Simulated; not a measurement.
# H2BaGa2, BLYP: a self-consistent calculation at fixed positions

Program: an electronic-structure code (development build), plane waves with its own PAW datasets. The cell is strained, with displaced atoms. It was generated, and needn't be a real material.

## Input

Lengths are in Å, energies in eV and positions fractional. Keys for the starting density, mixing and convergence are left out.

```yaml
crystal:
  lattice:
    - [2.257589, 3.911208, -0.051716]
    - [-2.305824, 3.939056, 0.006113]
    - [-0.06256, -0.028483, 4.911258]
  atoms:
    - { symbol: H, position: [0.309454, 0.348655, 0.101458] }
    - { symbol: H, position: [0.684384, 0.679188, 0.862895] }
    - { symbol: Ba, position: [0.003446, 0.030047, 0.006611] }
    - { symbol: Ga, position: [0.305184, 0.327156, 0.446167] }
    - { symbol: Ga, position: [0.638321, 0.632937, 0.560863] }
kpoints:
  mp_grid: { grid: [5, 5, 4], shift: [0.0, 0.5, 0.0] }
magnetization:
  spin_polarized: false
scf:
  occupations: { method: cold, width: 0.0108 }
  lower_state_search: "off"
hamiltonian:
  pseudopotentials: { kind: paw }
  xc: blyp
basis:
  ecutwfc: 420
```

## Result

- Free energy: -13587.5937 eV per cell, -2717.5187 eV per atom (its zero depends on the PAW datasets)
- Energy extrapolated to zero smearing: -13587.5937 eV per cell
- Valence electrons: 38
- k-points at the start of the run: 51
- Spin: not polarised

Electrons near each atom are the smooth valence density's integral over a sphere (radii in Å: H 0.66, Ba 1.40, Ga 1.40). The spheres may overlap, only waves up to 11 Å⁻¹ are summed, and the values aren't ionic charges.

| Atom | Electrons |
|---|---|
| H 1 | 0.70 |
| H 2 | 0.74 |
| Ba 3 | 7.41 |
| Ga 4 | 12.13 |
| Ga 5 | 12.28 |

Long-wave Fourier components of the smooth valence density, as its integral over the cell times exp(-iG·r), in electrons:

| h k l | d, Å | Re | Im |
|---|---|---|---|
| 0 0 1 | 4.910 | -13.3 | 0.33 |
| 0 1 0 | 3.966 | -7.61 | -2.39 |
| 1 1 0 | 3.925 | -4.42 | -3.63 |
| 1 0 0 | 3.923 | -5.77 | -1.96 |
| 0 1 1 | 3.110 | 6.70 | -0.41 |
| 1 0 -1 | 3.107 | 18.2 | 2.88 |
| 1 1 -1 | 3.083 | 3.46 | 0.10 |
| 0 1 -1 | 3.061 | 18.8 | 1.67 |
| 1 1 1 | 3.048 | 16.2 | 2.84 |
| 1 0 1 | 3.024 | 5.11 | 0.06 |
| 0 0 2 | 2.455 | 14.4 | -0.68 |
| 1 2 0 | 2.282 | 16.4 | 5.40 |
| 1 -1 0 | 2.281 | 18.0 | 1.19 |
| 2 1 0 | 2.258 | 16.0 | 6.52 |

This state isn't known to be the ground state.
